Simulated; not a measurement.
# Pb4Fe3O7Cl, PBE: a self-consistent calculation at fixed positions

Program: an electronic-structure code (development build), plane waves with its own PAW datasets. The cell is a crystal's, with a point defect. It was generated, and needn't be a real material.

## Input

Lengths are in Å, energies in eV and positions fractional. Keys for the starting density, mixing and convergence are left out.

```yaml
crystal:
  lattice:
    - [4.001691, -0.007539, -0.00773]
    - [-0.007539, 3.919008, 0.006609]
    - [-0.03019, 0.025812, 15.284665]
  atoms:
    - { symbol: Pb, position: [0.000337, 0.004008, 0.000358] }
    - { symbol: Pb, position: [0.008525, 0.9914, 0.235116] }
    - { symbol: Pb, position: [0.998081, 0.006041, 0.503061] }
    - { symbol: Pb, position: [0.993783, 0.0019, 0.742146] }
    - { symbol: Fe, position: [0.507014, 0.499615, 0.365566] }
    - { symbol: Fe, position: [0.505207, 0.504145, 0.617773] }
    - { symbol: Fe, position: [0.495079, 0.495159, 0.873793] }
    - { symbol: O, position: [0.998472, 0.508036, 0.337212] }
    - { symbol: O, position: [0.498845, 0.50234, 0.476767] }
    - { symbol: O, position: [0.504365, 0.004232, 0.602871] }
    - { symbol: O, position: [0.012417, 0.499971, 0.605593] }
    - { symbol: O, position: [0.499862, 0.499653, 0.746819] }
    - { symbol: O, position: [0.491335, 0.99724, 0.915194] }
    - { symbol: O, position: [0.995376, 0.500422, 0.912753] }
    - { symbol: Cl, position: [0.494949, 0.498203, 0.120728] }
kpoints:
  mp_grid: { grid: [5, 5, 2], shift: [0.0, 0.5, 0.0] }
magnetization:
  spin_polarized: false
scf:
  occupations: { method: fermi_dirac }
  lower_state_search: "off"
hamiltonian:
  pseudopotentials: { kind: paw }
  xc: pbe
basis:
  ecutwfc: 420
```

## Result

- Free energy: -66113.0036 eV per cell, -4407.5336 eV per atom (its zero depends on the PAW datasets)
- Energy extrapolated to zero smearing: -66112.6851 eV per cell
- Valence electrons: 153
- k-points at the start of the run: 26
- Spin: not polarised

Electrons near each atom are the smooth valence density's integral over a sphere (radii in Å: Pb 1.40, Fe 1.40, O 0.95, Cl 1.28). The spheres may overlap, only waves up to 11 Å⁻¹ are summed, and the values aren't ionic charges.

| Atom | Electrons |
|---|---|
| Pb 1 | 11.92 |
| Pb 2 | 11.80 |
| Pb 3 | 11.83 |
| Pb 4 | 11.71 |
| Fe 5 | 16.10 |
| Fe 6 | 16.16 |
| Fe 7 | 15.78 |
| O 8 | 5.55 |
| O 9 | 5.65 |
| O 10 | 5.62 |
| O 11 | 5.61 |
| O 12 | 5.57 |
| O 13 | 5.59 |
| O 14 | 5.58 |
| Cl 15 | 6.17 |

Long-wave Fourier components of the smooth valence density, as its integral over the cell times exp(-iG·r), in electrons:

| h k l | d, Å | Re | Im |
|---|---|---|---|
| 0 0 1 | 15.284 | -13.8 | 19.0 |
| 0 0 2 | 7.642 | 5.60 | 10.2 |
| 0 0 3 | 5.095 | 9.28 | 21.6 |
| 1 0 0 | 4.002 | -11.0 | 0.02 |
| 0 1 0 | 3.919 | -21.1 | -0.05 |
| 1 0 -1 | 3.875 | 8.77 | 12.1 |
| 1 0 1 | 3.868 | 8.24 | -14.4 |
| 0 0 4 | 3.821 | -14.6 | 0.59 |
| 0 1 1 | 3.799 | 14.5 | -5.40 |
| 0 1 -1 | 3.793 | 12.7 | 4.65 |
| 1 0 -2 | 3.551 | -1.54 | 7.72 |
| 1 0 2 | 3.539 | -1.76 | -7.69 |
| 0 1 2 | 3.492 | 3.59 | -17.1 |
| 0 1 -2 | 3.482 | 3.02 | 15.4 |

This state isn't known to be the ground state.
